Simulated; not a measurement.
# NdCd5, PBE: a self-consistent calculation at fixed positions

Program: an electronic-structure code (development build), plane waves with its own PAW datasets. The cell is a known structure type with other elements put in, then strained and with its atoms displaced. It was generated, and needn't be a real material.

## Input

Lengths are in Å, energies in eV and positions fractional. Keys for the starting density, mixing and convergence are left out.

```yaml
crystal:
  lattice:
    - [3.019024, 5.23322, -0.056856]
    - [-3.098256, 5.278964, -0.203287]
    - [0.114971, -0.117926, 5.007427]
  atoms:
    - { symbol: Nd, position: [0.066943, 0.933002, 0.97843] }
    - { symbol: Cd, position: [0.482949, 0.489782, 0.539338] }
    - { symbol: Cd, position: [0.471151, 0.009026, 0.504424] }
    - { symbol: Cd, position: [0.030867, 0.408422, 0.446978] }
    - { symbol: Cd, position: [0.386792, 0.326456, 0.032756] }
    - { symbol: Cd, position: [0.691682, 0.691157, 0.989475] }
kpoints:
  mp_grid: { grid: [4, 4, 4], shift: [0.0, 0.0, 0.5] }
magnetization:
  spin_polarized: false
scf:
  occupations: { method: fermi_dirac }
  lower_state_search: "off"
hamiltonian:
  pseudopotentials: { kind: paw }
  xc: pbe
basis:
  ecutwfc: 420
```

## Result

- Free energy: -48601.9204 eV per cell, -8100.3201 eV per atom (its zero depends on the PAW datasets)
- Energy extrapolated to zero smearing: -48601.5453 eV per cell
- Valence electrons: 114
- k-points at the start of the run: 32
- Spin: not polarised

Electrons near each atom are the smooth valence density's integral over a sphere (radii in Å: Nd 1.40, Cd 1.40). The spheres may overlap, only waves up to 11 Å⁻¹ are summed, and the values aren't ionic charges.

| Atom | Electrons |
|---|---|
| Nd 1 | 11.44 |
| Cd 2 | 18.75 |
| Cd 3 | 18.77 |
| Cd 4 | 18.76 |
| Cd 5 | 18.77 |
| Cd 6 | 18.72 |

Long-wave Fourier components of the smooth valence density, as its integral over the cell times exp(-iG·r), in electrons:

| h k l | d, Å | Re | Im |
|---|---|---|---|
| 0 1 0 | 5.313 | -19.3 | -6.41 |
| 1 0 0 | 5.252 | -27.0 | -7.75 |
| 1 1 0 | 5.251 | -22.5 | -0.42 |
| 0 0 1 | 4.999 | -5.94 | -1.92 |
| 0 1 -1 | 3.764 | 13.3 | 11.1 |
| 1 1 -1 | 3.710 | 6.04 | 0.13 |
| 1 0 1 | 3.650 | 3.09 | 2.22 |
| 1 0 -1 | 3.592 | 8.88 | 14.1 |
| 1 1 1 | 3.537 | 8.18 | 17.6 |
| 0 1 1 | 3.529 | -0.22 | 16.4 |
| 1 -1 0 | 3.056 | 21.2 | -3.18 |
| 1 2 0 | 3.055 | 12.4 | 0.26 |
| 2 1 0 | 3.020 | 15.5 | -18.9 |
| 1 2 -1 | 2.686 | 41.7 | -5.53 |

This state isn't known to be the ground state.
